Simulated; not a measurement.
# DyRh2Si2, r2SCAN with spin-orbit coupling: a self-consistent calculation at fixed positions

Program: an electronic-structure code (development build), plane waves with its own PAW datasets. The cell is a known structure type with other elements put in, at an estimated volume. It was generated, and needn't be a real material.

## Input

Lengths are in Å, energies in eV and positions fractional. Keys for the starting density, mixing and convergence are left out.

```yaml
crystal:
  lattice:
    - [0.0, 3.992061, 0.0]
    - [3.992061, 0.0, 0.0]
    - [1.996031, 1.996031, -4.994075]
  atoms:
    - { symbol: Dy, position: [0.0, 0.0, 0.0], spin: 5, spin_axis: [0.34794, 0.34794, -0.87056] }
    - { symbol: Rh, position: [0.75, 0.25, 0.5], spin: 1, spin_axis: [0.34794, 0.34794, -0.87056] }
    - { symbol: Rh, position: [0.25, 0.75, 0.5], spin: 1, spin_axis: [0.34794, 0.34794, -0.87056] }
    - { symbol: Si, position: [0.383, 0.383, 0.234] }
    - { symbol: Si, position: [0.617, 0.617, 0.766] }
kpoints:
  mp_grid: { grid: [5, 5, 4], shift: [0.5, 0.5, 0.5] }
magnetization:
  noncollinear: true
  spin_orbit: true
scf:
  occupations: { method: fermi_dirac }
hamiltonian:
  pseudopotentials: { kind: paw_fr }
  xc: r2scan
basis:
  ecutwfc: 500
```

## Result

- Free energy: -24698.2056 eV per cell, -4939.6411 eV per atom (its zero depends on the PAW datasets)
- Energy extrapolated to zero smearing: -24698.1543 eV per cell
- Valence electrons: 62
- k-points at the start of the run: 30
- Spin: spinor wavefunctions
- Total spin moment of the cell: about (1.7, 1.7, -4.2) μB

Electrons near each atom are the smooth valence density's integral over a sphere (radii in Å: Dy 1.40, Rh 1.40, Si 1.40). The spheres may overlap, only waves up to 11 Å⁻¹ are summed, and the values aren't ionic charges. The spin moments are the program's own, under a smooth weight round each atom that overlaps its neighbours', so an atom can show some of a neighbour's spin and they needn't add up to the total.

| Atom | Electrons | Spin moment (x, y, z), μB |
|---|---|---|
| Dy 1 | 17.78 | 1.61, 1.61, -4.04 |
| Rh 2 | 16.62 | 0.00, 0.00, -0.01 |
| Rh 3 | 16.62 | 0.00, 0.00, -0.01 |
| Si 4 | 3.98 | 0.00, 0.00, 0.00 |
| Si 5 | 3.98 | 0.00, 0.00, 0.00 |

Long-wave Fourier components of the smooth valence density, as its integral over the cell times exp(-iG·r), in electrons:

| h k l | d, Å | Re | Im |
|---|---|---|---|
| 0 0 1 | 4.994 | -11.6 | 0.00 |
| 0 1 1 | 3.707 | 11.7 | 0.00 |
| 1 0 1 | 3.707 | 11.7 | 0.00 |
| 0 1 0 | 3.707 | 11.7 | 0.00 |
| 1 0 0 | 3.707 | 11.7 | 0.00 |
| 1 -1 0 | 2.823 | -6.60 | 0.00 |
| 1 1 1 | 2.823 | -6.59 | 0.00 |
| 0 1 2 | 2.557 | 11.7 | 0.00 |
| 1 0 2 | 2.557 | 11.7 | 0.00 |
| 0 1 -1 | 2.557 | 11.7 | 0.00 |
| 1 0 -1 | 2.557 | 11.7 | 0.00 |
| 0 0 2 | 2.497 | 27.5 | 0.00 |
| 1 1 2 | 2.457 | 28.3 | 0.00 |
| 1 -1 1 | 2.457 | 28.3 | 0.00 |

This state isn't known to be the ground state. An open f shell has many self-consistent states, and a run often ends in a higher one.
